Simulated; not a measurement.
# SnAs2Se6Ca2S, r2SCAN: a self-consistent calculation at fixed positions

Program: an electronic-structure code (development build), plane waves with its own PAW datasets. The cell is a crystal's, with a point defect. It was generated, and needn't be a real material.

## Input

Lengths are in Å, energies in eV and positions fractional. Keys for the starting density, mixing and convergence are left out.

```yaml
crystal:
  lattice:
    - [3.447077, 5.95974, 0.123506]
    - [-3.30807, 5.879484, -0.05562]
    - [0.192113, 0.042036, 7.361629]
  atoms:
    - { symbol: Sn, position: [0.025284, 0.024034, 0.031971] }
    - { symbol: As, position: [0.308708, 0.335636, 0.084488] }
    - { symbol: As, position: [0.684774, 0.670844, 0.962481] }
    - { symbol: Se, position: [0.122589, 0.203793, 0.244633] }
    - { symbol: Se, position: [0.668999, 0.133649, 0.249164] }
    - { symbol: Se, position: [0.25521, 0.608844, 0.193903] }
    - { symbol: Se, position: [0.911573, 0.790481, 0.773311] }
    - { symbol: Se, position: [0.334811, 0.903113, 0.78129] }
    - { symbol: Se, position: [0.797569, 0.331082, 0.778838] }
    - { symbol: Ca, position: [0.372829, 0.303048, 0.572883] }
    - { symbol: Ca, position: [0.694731, 0.639287, 0.407368] }
    - { symbol: S, position: [0.970639, 0.183087, 0.502009] }
kpoints:
  mp_grid: { grid: [3, 3, 3], shift: [0.5, 0.5, 0.0] }
magnetization:
  spin_polarized: false
scf:
  occupations: { method: fermi_dirac, width: 0.0423 }
  lower_state_search: "off"
hamiltonian:
  pseudopotentials: { kind: paw }
  xc: r2scan
basis:
  ecutwfc: 500
```

## Result

- Free energy: -53185.2933 eV per cell, -4432.1078 eV per atom (its zero depends on the PAW datasets)
- Energy extrapolated to zero smearing: -53185.2803 eV per cell
- Valence electrons: 166
- k-points at the start of the run: 14
- Spin: not polarised

Electrons near each atom are the smooth valence density's integral over a sphere (radii in Å: Sn 1.40, As 1.40, Se 1.40, Ca 1.40, S 1.32). The spheres may overlap, only waves up to 11 Å⁻¹ are summed, and the values aren't ionic charges.

| Atom | Electrons |
|---|---|
| Sn 1 | 12.50 |
| As 2 | 15.18 |
| As 3 | 13.99 |
| Se 4 | 15.73 |
| Se 5 | 15.11 |
| Se 6 | 15.96 |
| Se 7 | 14.97 |
| Se 8 | 15.06 |
| Se 9 | 15.25 |
| Ca 10 | 8.27 |
| Ca 11 | 8.28 |
| S 12 | 5.59 |

Long-wave Fourier components of the smooth valence density, as its integral over the cell times exp(-iG·r), in electrons:

| h k l | d, Å | Re | Im |
|---|---|---|---|
| 0 0 1 | 7.354 | 30.9 | -6.78 |
| 1 0 0 | 5.921 | 9.90 | -2.17 |
| 1 1 0 | 5.918 | 4.10 | -6.53 |
| 0 1 0 | 5.804 | 3.63 | -13.1 |
| 1 0 1 | 4.732 | -15.9 | -2.32 |
| 0 1 -1 | 4.647 | 27.3 | 3.03 |
| 1 1 1 | 4.634 | 24.3 | -0.27 |
| 1 1 -1 | 4.587 | -16.8 | -0.92 |
| 1 0 -1 | 4.500 | 26.0 | -10.1 |
| 0 1 1 | 4.470 | -24.1 | 14.7 |
| 0 0 2 | 3.677 | -34.1 | -3.92 |
| 2 1 0 | 3.441 | 19.8 | -4.49 |
| 1 -1 0 | 3.373 | 20.0 | 1.30 |
| 1 2 0 | 3.372 | 11.5 | -12.8 |

This state isn't known to be the ground state.
